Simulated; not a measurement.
# P2CoIr2, LDA with spin-orbit coupling: a self-consistent calculation at fixed positions

Program: an electronic-structure code (development build), plane waves with its own PAW datasets. The cell is a known structure type with other elements put in, then strained and with its atoms displaced. It was generated, and needn't be a real material.

## Input

Lengths are in Å, energies in eV and positions fractional. Keys for the starting density, mixing and convergence are left out.

```yaml
crystal:
  lattice:
    - [-0.018878, 3.646521, 0.010901]
    - [3.604408, -0.018878, 0.034586]
    - [1.745019, 1.798773, -4.97144]
  atoms:
    - { symbol: P, position: [0.391564, 0.370056, 0.23019] }
    - { symbol: P, position: [0.611193, 0.642583, 0.741233] }
    - { symbol: Co, position: [0.993093, 0.985165, 0.992884], spin: 3, spin_axis: [0.31344, 0.32309, -0.89296] }
    - { symbol: Ir, position: [0.71255, 0.257218, 0.501618], spin: 1, spin_axis: [0.31344, 0.32309, -0.89296] }
    - { symbol: Ir, position: [0.282544, 0.761805, 0.4943], spin: 1, spin_axis: [0.31344, 0.32309, -0.89296] }
kpoints:
  mp_grid: { grid: [5, 5, 4], shift: [0.5, 0.5, 0.5] }
magnetization:
  noncollinear: true
  spin_orbit: true
scf:
  occupations: { method: gaussian, width: 0.0136 }
hamiltonian:
  pseudopotentials: { kind: paw_fr }
  xc: lda
basis:
  ecutwfc: 420
```

## Result

- Free energy: -29899.5979 eV per cell, -5979.9196 eV per atom (its zero depends on the PAW datasets)
- Energy extrapolated to zero smearing: -29899.5978 eV per cell
- Valence electrons: 61
- k-points at the start of the run: 100
- Spin: spinor wavefunctions
- Total spin moment of the cell: about (0.8, 1.2, -0.4) μB

Electrons near each atom are the smooth valence density's integral over a sphere (radii in Å: P 1.39, Co 1.39, Ir 1.40). The spheres may overlap, only waves up to 11 Å⁻¹ are summed, and the values aren't ionic charges. The spin moments are the program's own, under a smooth weight round each atom that overlaps its neighbours', so an atom can show some of a neighbour's spin and they needn't add up to the total.

| Atom | Electrons | Spin moment (x, y, z), μB |
|---|---|---|
| P 1 | 5.80 | 0.02, 0.03, -0.01 |
| P 2 | 6.30 | 0.02, 0.03, -0.01 |
| Co 3 | 16.25 | 0.67, 1.02, -0.36 |
| Ir 4 | 17.23 | 0.02, 0.03, -0.01 |
| Ir 5 | 17.23 | 0.02, 0.03, -0.01 |

Long-wave Fourier components of the smooth valence density, as its integral over the cell times exp(-iG·r), in electrons:

| h k l | d, Å | Re | Im |
|---|---|---|---|
| 0 0 1 | 4.993 | -12.3 | 0.36 |
| 1 0 0 | 3.432 | 4.97 | 0.54 |
| 1 0 1 | 3.418 | 14.8 | 1.06 |
| 0 1 0 | 3.411 | 10.7 | 1.35 |
| 0 1 1 | 3.369 | 9.96 | 1.65 |
| 1 -1 0 | 2.577 | -2.63 | -1.75 |
| 1 1 1 | 2.550 | -2.71 | 2.72 |
| 0 0 2 | 2.497 | 25.3 | 1.01 |
| 0 1 -1 | 2.469 | 12.2 | 0.40 |
| 1 0 -1 | 2.466 | 16.5 | -0.12 |
| 1 0 2 | 2.451 | 9.86 | 1.64 |
| 0 1 2 | 2.422 | 11.7 | 2.22 |
| 1 -1 1 | 2.299 | 24.6 | 1.16 |
| 1 1 0 | 2.288 | 24.5 | 0.82 |

This state isn't known to be the ground state.
